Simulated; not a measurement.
# Cl2N2Zr2, PBE: a self-consistent calculation at fixed positions

Program: an electronic-structure code (development build), plane waves with its own PAW datasets. The cell is a known structure type with other elements put in, then strained and with its atoms displaced. It was generated, and needn't be a real material.

## Input

Lengths are in Å, energies in eV and positions fractional. Keys for the starting density, mixing and convergence are left out.

```yaml
crystal:
  lattice:
    - [1.828961, 3.136252, -0.024977]
    - [-1.848541, 3.147556, -0.007894]
    - [-0.037196, -2.143177, 9.286003]
  atoms:
    - { symbol: Cl, position: [0.42519, 0.377774, 0.166229] }
    - { symbol: Cl, position: [0.612508, 0.611334, 0.832933] }
    - { symbol: "N", position: [0.217944, 0.210941, 0.608936] }
    - { symbol: "N", position: [0.826689, 0.765115, 0.385841] }
    - { symbol: Zr, position: [0.121463, 0.102393, 0.360234] }
    - { symbol: Zr, position: [0.877843, 0.864519, 0.632969] }
kpoints:
  mp_grid: { grid: [6, 6, 2], shift: [0.5, 0.0, 0.0] }
magnetization:
  spin_polarized: false
scf:
  occupations: { method: fermi_dirac }
  lower_state_search: "off"
hamiltonian:
  pseudopotentials: { kind: paw }
  xc: pbe
basis:
  ecutwfc: 420
```

## Result

- Free energy: -11304.8915 eV per cell, -1884.1486 eV per atom (its zero depends on the PAW datasets)
- Energy extrapolated to zero smearing: -11304.8914 eV per cell
- Valence electrons: 48
- k-points at the start of the run: 36
- Spin: not polarised

Electrons near each atom are the smooth valence density's integral over a sphere (radii in Å: Cl 1.28, N 1.02, Zr 1.40). The spheres may overlap, only waves up to 11 Å⁻¹ are summed, and the values aren't ionic charges.

| Atom | Electrons |
|---|---|
| Cl 1 | 6.24 |
| Cl 2 | 6.22 |
| N 3 | 5.02 |
| N 4 | 5.03 |
| Zr 5 | 10.26 |
| Zr 6 | 10.25 |

Long-wave Fourier components of the smooth valence density, as the integral over the cell of the density times exp(-iG·r), in electrons:

| h k l | d, Å | Re | Im |
|---|---|---|---|
| 0 0 1 | 9.274 | -15.1 | -0.40 |
| 0 0 2 | 4.637 | -6.14 | -0.06 |
| 0 1 0 | 3.163 | 4.73 | 0.85 |
| 1 0 0 | 3.140 | 5.17 | 0.40 |
| 1 1 -1 | 3.126 | 6.02 | 0.99 |
| 0 1 -1 | 3.100 | -3.64 | -0.25 |
| 1 0 -1 | 3.095 | -5.15 | 0.93 |
| 0 0 3 | 3.091 | 6.51 | 0.78 |
| 1 1 0 | 3.058 | -3.83 | 0.35 |
| 0 1 1 | 2.897 | -14.0 | -1.32 |
| 1 1 -2 | 2.875 | -15.2 | -0.36 |
| 1 0 1 | 2.866 | -14.6 | 0.13 |
| 1 0 -2 | 2.767 | 3.61 | -1.51 |
| 0 1 -2 | 2.759 | 4.29 | -0.06 |

This state isn't known to be the ground state.
